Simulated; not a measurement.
# Nd2Ni2Mg10, PBE: a self-consistent calculation at fixed positions

Program: an electronic-structure code (development build), plane waves with its own PAW datasets. The cell is disordered. It was generated, and needn't be a real material.

## Input

Lengths are in Å, energies in eV and positions fractional. Keys for the starting density, mixing and convergence are left out.

```yaml
crystal:
  lattice:
    - [7.349324, 0.117957, -0.76307]
    - [0.243955, 6.645564, -1.165336]
    - [0.279278, 1.32812, 6.302376]
  atoms:
    - { symbol: Nd, position: [0.661497, 0.112689, 0.598767] }
    - { symbol: Nd, position: [0.404813, 0.785494, 0.932237] }
    - { symbol: Ni, position: [0.235582, 0.150928, 0.133515] }
    - { symbol: Ni, position: [0.434464, 0.681075, 0.384062] }
    - { symbol: Mg, position: [0.825485, 0.11241, 0.053311] }
    - { symbol: Mg, position: [0.091819, 0.691051, 0.423603] }
    - { symbol: Mg, position: [0.303873, 0.362844, 0.484172] }
    - { symbol: Mg, position: [0.064529, 0.226928, 0.763592] }
    - { symbol: Mg, position: [0.980264, 0.836921, 0.793501] }
    - { symbol: Mg, position: [0.753304, 0.727126, 0.357462] }
    - { symbol: Mg, position: [0.268461, 0.992664, 0.516949] }
    - { symbol: Mg, position: [0.747846, 0.524005, 0.794959] }
    - { symbol: Mg, position: [0.938348, 0.342397, 0.368125] }
    - { symbol: Mg, position: [0.092123, 0.517593, 0.043149] }
kpoints:
  mp_grid: { grid: [3, 3, 3], shift: [0.0, 0.0, 0.5] }
magnetization:
  spin_polarized: false
scf:
  occupations: { method: fermi_dirac }
  lower_state_search: "off"
hamiltonian:
  pseudopotentials: { kind: paw }
  xc: pbe
basis:
  ecutwfc: 420
```

## Result

- Free energy: -45569.5990 eV per cell, -3254.9714 eV per atom (its zero depends on the PAW datasets)
- Energy extrapolated to zero smearing: -45568.8254 eV per cell
- Valence electrons: 164
- k-points at the start of the run: 14
- Spin: not polarised

Electrons near each atom are the smooth valence density's integral over a sphere (radii in Å: Nd 1.40, Ni 1.38, Mg 1.40). The spheres may overlap, only waves up to 11 Å⁻¹ are summed, and the values aren't ionic charges.

| Atom | Electrons |
|---|---|
| Nd 1 | 11.61 |
| Nd 2 | 11.52 |
| Ni 3 | 17.31 |
| Ni 4 | 17.46 |
| Mg 5 | 8.96 |
| Mg 6 | 9.24 |
| Mg 7 | 9.18 |
| Mg 8 | 9.18 |
| Mg 9 | 9.14 |
| Mg 10 | 9.07 |
| Mg 11 | 9.26 |
| Mg 12 | 8.93 |
| Mg 13 | 9.15 |
| Mg 14 | 9.11 |

Long-wave Fourier components of the smooth valence density, as its integral over the cell times exp(-iG·r), in electrons:

| h k l | d, Å | Re | Im |
|---|---|---|---|
| 1 0 0 | 7.360 | 11.5 | -20.8 |
| 0 1 0 | 6.730 | 2.78 | 4.01 |
| 0 0 1 | 6.432 | -15.1 | -9.14 |
| 1 1 0 | 5.154 | -6.61 | -23.3 |
| 1 0 -1 | 4.987 | 30.9 | -5.94 |
| 1 -1 0 | 4.798 | -0.04 | 15.2 |
| 0 1 1 | 4.745 | 10.4 | -2.01 |
| 1 0 1 | 4.712 | -2.24 | 6.00 |
| 0 1 -1 | 4.561 | 5.10 | -17.3 |
| 1 1 -1 | 4.041 | 2.79 | -16.0 |
| 1 1 1 | 4.003 | -10.6 | 2.67 |
| 1 -1 -1 | 3.973 | -9.79 | 4.92 |
| 1 -1 1 | 3.731 | 13.9 | -2.92 |
| 2 0 0 | 3.680 | -14.0 | 9.14 |

This state isn't known to be the ground state.
